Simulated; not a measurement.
# Ni4CeCd, PBE: a self-consistent calculation at fixed positions

Program: an electronic-structure code (development build), plane waves with its own PAW datasets. The cell is strained, with displaced atoms. It was generated, and needn't be a real material.

## Input

Lengths are in Å, energies in eV and positions fractional. Keys for the starting density, mixing and convergence are left out.

```yaml
crystal:
  lattice:
    - [-0.126541, 3.518517, 3.551892]
    - [3.437332, -0.039614, 3.464966]
    - [3.422549, 3.416807, -0.024832]
  atoms:
    - { symbol: Ni, position: [0.601971, 0.627524, 0.650161] }
    - { symbol: Ni, position: [0.12886, 0.605894, 0.649996] }
    - { symbol: Ni, position: [0.612977, 0.618643, 0.133567] }
    - { symbol: Ni, position: [0.61074, 0.137662, 0.649222] }
    - { symbol: Ce, position: [0.238242, 0.251314, 0.241783] }
    - { symbol: Cd, position: [0.016112, 0.983756, 0.015444] }
kpoints:
  mp_grid: { grid: [4, 5, 5], shift: [0.0, 0.5, 0.5] }
magnetization:
  spin_polarized: false
scf:
  occupations: { method: fermi_dirac }
  lower_state_search: "off"
hamiltonian:
  pseudopotentials: { kind: paw }
  xc: pbe
basis:
  ecutwfc: 420
```

## Result

- Free energy: -38190.6419 eV per cell, -6365.1070 eV per atom (its zero depends on the PAW datasets)
- Energy extrapolated to zero smearing: -38190.5690 eV per cell
- Valence electrons: 104
- k-points at the start of the run: 51
- Spin: not polarised

Electrons near each atom are the smooth valence density's integral over a sphere (radii in Å: Ni 1.38, Ce 1.40, Cd 1.40). The spheres may overlap, only waves up to 11 Å⁻¹ are summed, and the values aren't ionic charges.

| Atom | Electrons |
|---|---|
| Ni 1 | 17.90 |
| Ni 2 | 17.92 |
| Ni 3 | 17.90 |
| Ni 4 | 17.90 |
| Ce 5 | 9.54 |
| Cd 6 | 18.90 |

Long-wave Fourier components of the smooth valence density, as its integral over the cell times exp(-iG·r), in electrons:

| h k l | d, Å | Re | Im |
|---|---|---|---|
| 1 0 0 | 4.163 | -8.86 | 9.30 |
| 0 1 0 | 4.029 | -8.35 | 13.9 |
| 0 0 1 | 4.005 | -0.72 | 17.3 |
| 1 1 1 | 3.967 | -7.78 | -15.0 |
| 1 1 0 | 3.519 | 11.0 | -0.22 |
| 0 1 1 | 3.490 | 9.48 | -0.35 |
| 1 0 1 | 3.485 | 9.96 | -3.85 |
| 1 0 -1 | 2.518 | 14.2 | 3.43 |
| 1 -1 0 | 2.517 | 14.8 | 0.00 |
| 2 1 1 | 2.497 | 14.4 | -1.02 |
| 0 1 -1 | 2.456 | 13.7 | 5.13 |
| 1 2 1 | 2.440 | 14.5 | 5.54 |
| 1 1 2 | 2.418 | 13.3 | -5.66 |
| 2 1 0 | 2.155 | 21.6 | 19.6 |

This state isn't known to be the ground state.
